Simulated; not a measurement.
# Cl2OFBa2, r2SCAN: a self-consistent calculation at fixed positions

Program: an electronic-structure code (development build), plane waves with its own PAW datasets. The cell is a crystal's, with a point defect. It was generated, and needn't be a real material.

## Input

Lengths are in Å, energies in eV and positions fractional. Keys for the starting density, mixing and convergence are left out.

```yaml
crystal:
  lattice:
    - [4.379486, -0.108081, -0.013843]
    - [-0.108081, 4.391739, 0.00054]
    - [-0.022721, 0.000887, 7.402683]
  atoms:
    - { symbol: Cl, position: [0.241168, 0.25578, 0.649999] }
    - { symbol: Cl, position: [0.752527, 0.738575, 0.348497] }
    - { symbol: O, position: [0.753758, 0.249715, 0.007267] }
    - { symbol: F, position: [0.245897, 0.763019, 0.998668] }
    - { symbol: Ba, position: [0.243269, 0.253979, 0.212571] }
    - { symbol: Ba, position: [0.746747, 0.74387, 0.794724] }
kpoints:
  mp_grid: { grid: [4, 4, 3], shift: [0.5, 0.5, 0.0] }
magnetization:
  spin_polarized: false
scf:
  occupations: { method: fermi_dirac }
  lower_state_search: "off"
hamiltonian:
  pseudopotentials: { kind: paw }
  xc: r2scan
basis:
  ecutwfc: 500
```

## Result

- Free energy: -15485.7392 eV per cell, -2580.9565 eV per atom (its zero depends on the PAW datasets)
- Energy extrapolated to zero smearing: -15485.6197 eV per cell
- Valence electrons: 47
- k-points at the start of the run: 24
- Spin: not polarised

Electrons near each atom are the smooth valence density's integral over a sphere (radii in Å: Cl 1.28, O 0.95, F 0.96, Ba 1.40). The spheres may overlap, only waves up to 11 Å⁻¹ are summed, and the values aren't ionic charges.

| Atom | Electrons |
|---|---|
| Cl 1 | 6.23 |
| Cl 2 | 6.22 |
| O 3 | 5.45 |
| F 4 | 6.72 |
| Ba 5 | 7.34 |
| Ba 6 | 7.33 |

Long-wave Fourier components of the smooth valence density, as its integral over the cell times exp(-iG·r), in electrons:

| h k l | d, Å | Re | Im |
|---|---|---|---|
| 0 0 1 | 7.403 | 9.37 | -0.34 |
| 0 1 0 | 4.388 | -0.40 | 0.97 |
| 1 0 0 | 4.375 | 0.79 | -1.02 |
| 1 0 -1 | 3.777 | 1.70 | -0.65 |
| 0 1 1 | 3.775 | -1.44 | 1.37 |
| 0 1 -1 | 3.775 | 2.90 | 1.21 |
| 1 0 1 | 3.756 | -1.47 | -0.95 |
| 0 0 2 | 3.701 | 0.03 | -0.01 |
| 1 -1 0 | 3.178 | 4.92 | -0.29 |
| 1 1 0 | 3.025 | -4.06 | -0.94 |
| 1 -1 -1 | 2.925 | -12.0 | -0.56 |
| 1 -1 1 | 2.915 | -12.4 | -0.35 |
| 1 0 -2 | 2.834 | 8.78 | -0.81 |
| 0 1 2 | 2.829 | -8.87 | 1.04 |

This state isn't known to be the ground state.
